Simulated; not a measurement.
# Lu2GaTaO6, a composed functional: a self-consistent calculation at fixed positions

Program: an electronic-structure code (development build), plane waves with its own PAW datasets. The cell is a known structure type with other elements put in, at an estimated volume. It was generated, and needn't be a real material.

## Input

Lengths are in Å, energies in eV and positions fractional. Keys for the starting density, mixing and convergence are left out.

```yaml
crystal:
  lattice:
    - [0.0, 5.421312, 0.0]
    - [5.421312, 0.0, 0.0]
    - [2.710656, 2.710656, -3.838354]
  atoms:
    - { symbol: Lu, position: [0.75, 0.25, 0.5] }
    - { symbol: Lu, position: [0.25, 0.75, 0.5] }
    - { symbol: Ga, position: [0.0, 0.0, 0.0] }
    - { symbol: Ta, position: [0.5, 0.5, 0.0] }
    - { symbol: O, position: [0.2499, 0.2499, 0.5002] }
    - { symbol: O, position: [0.7501, 0.7501, 0.4998] }
    - { symbol: O, position: [0.2327, 0.2671, 0.0] }
    - { symbol: O, position: [0.2671, 0.7673, 0.0] }
    - { symbol: O, position: [0.7673, 0.7329, 0.0] }
    - { symbol: O, position: [0.7329, 0.2327, 0.0] }
kpoints:
  mp_grid: { grid: [4, 4, 5], shift: [0.0, 0.0, 0.0] }
magnetization:
  spin_polarized: false
scf:
  occupations: { method: cold, width: 0.0581 }
  lower_state_search: "off"
hamiltonian:
  pseudopotentials: { kind: paw }
  xc:
    exchange: { pbe: { weight: 1.0, kappa: 0.654, mu: 0.1926 } }
    correlation: pbesol
basis:
  ecutwfc: 420
```

## Result

- Free energy: -46492.1695 eV per cell, -4649.2170 eV per atom (its zero depends on the PAW datasets)
- Energy extrapolated to zero smearing: -46492.1703 eV per cell
- Valence electrons: 112
- k-points at the start of the run: 42
- Spin: not polarised

Electrons near each atom are the smooth valence density's integral over a sphere (radii in Å: Lu 1.40, Ga 1.40, Ta 1.40, O 0.95). The spheres may overlap, only waves up to 11 Å⁻¹ are summed, and the values aren't ionic charges.

| Atom | Electrons |
|---|---|
| Lu 1 | 22.73 |
| Lu 2 | 22.73 |
| Ga 3 | 13.58 |
| Ta 4 | 12.70 |
| O 5 | 5.80 |
| O 6 | 5.80 |
| O 7 | 5.80 |
| O 8 | 5.80 |
| O 9 | 5.80 |
| O 10 | 5.80 |

Long-wave Fourier components of the smooth valence density, as its integral over the cell times exp(-iG·r), in electrons:

| h k l | d, Å | Re | Im |
|---|---|---|---|
| 0 1 0 | 4.428 | 1.52 | 0.00 |
| 0 1 1 | 4.428 | 1.52 | 0.00 |
| 1 0 0 | 4.428 | 1.52 | 0.00 |
| 1 0 1 | 4.428 | 1.52 | 0.00 |
| 0 0 1 | 3.838 | -10.3 | 0.00 |
| 1 1 1 | 3.833 | -10.5 | 0.00 |
| 1 -1 0 | 3.833 | -10.5 | 0.00 |
| 1 1 0 | 2.712 | 38.0 | 0.00 |
| 1 1 2 | 2.712 | 38.0 | 0.00 |
| 1 -1 1 | 2.712 | 38.0 | 0.00 |
| 1 -1 -1 | 2.712 | 38.0 | 0.00 |
| 0 2 1 | 2.711 | 38.5 | 0.00 |
| 2 0 1 | 2.711 | 38.5 | 0.00 |
| 0 1 2 | 2.314 | 3.15 | 0.00 |

This state isn't known to be the ground state.
